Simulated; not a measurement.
# Rb2PtCl6, PBEsol: a self-consistent calculation at fixed positions

Program: an electronic-structure code (development build), plane waves with its own PAW datasets. The cell is a known structure type with other elements put in, at an estimated volume. It was generated, and needn't be a real material.

## Input

Lengths are in Å, energies in eV and positions fractional. Keys for the starting density, mixing and convergence are left out.

```yaml
crystal:
  lattice:
    - [0.0, 4.914671, 4.914671]
    - [4.914671, 0.0, 4.914671]
    - [4.914671, 4.914671, 0.0]
  atoms:
    - { symbol: Rb, position: [0.25, 0.25, 0.25] }
    - { symbol: Rb, position: [0.75, 0.75, 0.75] }
    - { symbol: Pt, position: [0.0, 0.0, 0.0] }
    - { symbol: Cl, position: [0.76027, 0.23973, 0.23973] }
    - { symbol: Cl, position: [0.23973, 0.76027, 0.23973] }
    - { symbol: Cl, position: [0.23973, 0.76027, 0.76027] }
    - { symbol: Cl, position: [0.76027, 0.23973, 0.76027] }
    - { symbol: Cl, position: [0.23973, 0.23973, 0.76027] }
    - { symbol: Cl, position: [0.76027, 0.76027, 0.23973] }
kpoints:
  mp_grid: { grid: [3, 3, 3], shift: [0.0, 0.0, 0.0] }
magnetization:
  spin_polarized: false
scf:
  occupations: { method: fermi_dirac, width: 0.0151 }
  lower_state_search: "off"
hamiltonian:
  pseudopotentials: { kind: paw }
  xc: pbesol
basis:
  ecutwfc: 420
```

## Result

- Free energy: -25193.8760 eV per cell, -2799.3196 eV per atom (its zero depends on the PAW datasets)
- Energy extrapolated to zero smearing: -25193.8760 eV per cell
- Valence electrons: 78
- k-points at the start of the run: 4
- Spin: not polarised

Electrons near each atom are the smooth valence density's integral over a sphere (radii in Å: Rb 1.40, Pt 1.40, Cl 1.28). The spheres may overlap, only waves up to 11 Å⁻¹ are summed, and the values aren't ionic charges.

| Atom | Electrons |
|---|---|
| Rb 1 | 7.45 |
| Rb 2 | 7.45 |
| Pt 3 | 17.08 |
| Cl 4 | 6.19 |
| Cl 5 | 6.19 |
| Cl 6 | 6.19 |
| Cl 7 | 6.19 |
| Cl 8 | 6.19 |
| Cl 9 | 6.19 |

Long-wave Fourier components of the smooth valence density, as its integral over the cell times exp(-iG·r), in electrons:

| h k l | d, Å | Re | Im |
|---|---|---|---|
| 0 0 1 | 5.675 | 17.5 | 0.00 |
| 0 1 0 | 5.675 | 17.5 | 0.00 |
| 1 0 0 | 5.675 | 17.5 | 0.00 |
| 1 1 1 | 5.675 | 17.5 | 0.00 |
| 0 1 1 | 4.915 | 12.5 | 0.00 |
| 1 0 1 | 4.915 | 12.5 | 0.00 |
| 1 1 0 | 4.915 | 12.5 | 0.00 |
| 0 1 -1 | 3.475 | 13.5 | 0.00 |
| 1 0 -1 | 3.475 | 13.5 | 0.00 |
| 1 1 2 | 3.475 | 13.5 | 0.00 |
| 1 2 1 | 3.475 | 13.5 | 0.00 |
| 1 -1 0 | 3.475 | 13.5 | 0.00 |
| 2 1 1 | 3.475 | 13.5 | 0.00 |
| 0 1 2 | 2.964 | 10.1 | 0.00 |

This state isn't known to be the ground state.
